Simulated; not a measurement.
# Re2O4, PBE +U: a self-consistent calculation at fixed positions

Program: an electronic-structure code (development build), plane waves with its own PAW datasets. The cell is a known structure type with other elements put in, at an estimated volume. It was generated, and needn't be a real material.

## Input

Lengths are in Å, energies in eV and positions fractional. Keys for the starting density, mixing and convergence are left out.

```yaml
crystal:
  lattice:
    - [4.74332476, 0.0, 0.0]
    - [0.0, 4.74332476, 0.0]
    - [0.0, 0.0, 3.11803248]
  atoms:
    - { symbol: Re, position: [0.0, 0.0, 0.0], spin: 3.0 }
    - { symbol: Re, position: [0.5, 0.5, 0.5], spin: 3.0 }
    - { symbol: O, position: [0.304, 0.304, 0.0] }
    - { symbol: O, position: [0.696, 0.696, 0.0] }
    - { symbol: O, position: [0.804, 0.196, 0.5] }
    - { symbol: O, position: [0.196, 0.804, 0.5] }
kpoints:
  mp_grid: { grid: [4, 4, 6], shift: [0.5, 0.5, 0.5] }
magnetization:
  spin_polarized: true
scf:
  occupations: { method: fermi_dirac }
hamiltonian:
  pseudopotentials: { kind: paw }
  xc: pbe
  hubbard:
    projectors: all-electron-ortho-atomic
    sites: [{ species: Re, l: d, u_eff: 1.83 }]
basis:
  ecutwfc: 420
```

## Result

- Free energy: -24000.0881 eV per cell, -4000.0147 eV per atom (its zero depends on the PAW datasets)
- Energy extrapolated to zero smearing: -24000.0746 eV per cell
- Valence electrons: 54
- k-points at the start of the run: 48 (the crystal's symmetry wasn't imposed)
- Spin: collinear
- Total spin moment of the cell: about 0.0 μB

Electrons near each atom are the smooth valence density's integral over a sphere (radii in Å: Re 1.40, O 0.95). The spheres may overlap, only waves up to 11 Å⁻¹ are summed, and the values aren't ionic charges. The spin moments are the program's own, from other spheres that don't overlap.

| Atom | Electrons | Spin moment, μB |
|---|---|---|
| Re 1 | 13.87 | -1.36 |
| Re 2 | 13.87 | 1.36 |
| O 3 | 5.78 | 0.06 |
| O 4 | 5.78 | 0.06 |
| O 5 | 5.78 | -0.06 |
| O 6 | 5.78 | -0.06 |

Long-wave Fourier components of the smooth valence density, as its integral over the cell times exp(-iG·r), in electrons:

| h k l | d, Å | Re | Im |
|---|---|---|---|
| 1 1 0 | 3.354 | 19.9 | 0.00 |
| 1 -1 0 | 3.354 | 19.9 | 0.00 |
| 0 1 1 | 2.606 | 8.47 | 0.00 |
| 0 1 -1 | 2.606 | 8.47 | 0.00 |
| 1 0 1 | 2.606 | 8.47 | 0.00 |
| 1 0 -1 | 2.606 | 8.47 | 0.00 |
| 0 2 0 | 2.372 | 0.80 | 0.00 |
| 2 0 0 | 2.372 | 0.80 | 0.00 |
| 1 1 1 | 2.284 | -12.6 | 0.00 |
| 1 1 -1 | 2.284 | -12.6 | 0.00 |
| 1 -1 1 | 2.284 | 12.6 | 0.00 |
| 1 -1 -1 | 2.284 | 12.6 | 0.00 |
| 1 2 0 | 2.121 | 7.73 | 0.00 |
| 1 -2 0 | 2.121 | -7.73 | 0.00 |

This state isn't known to be the ground state.
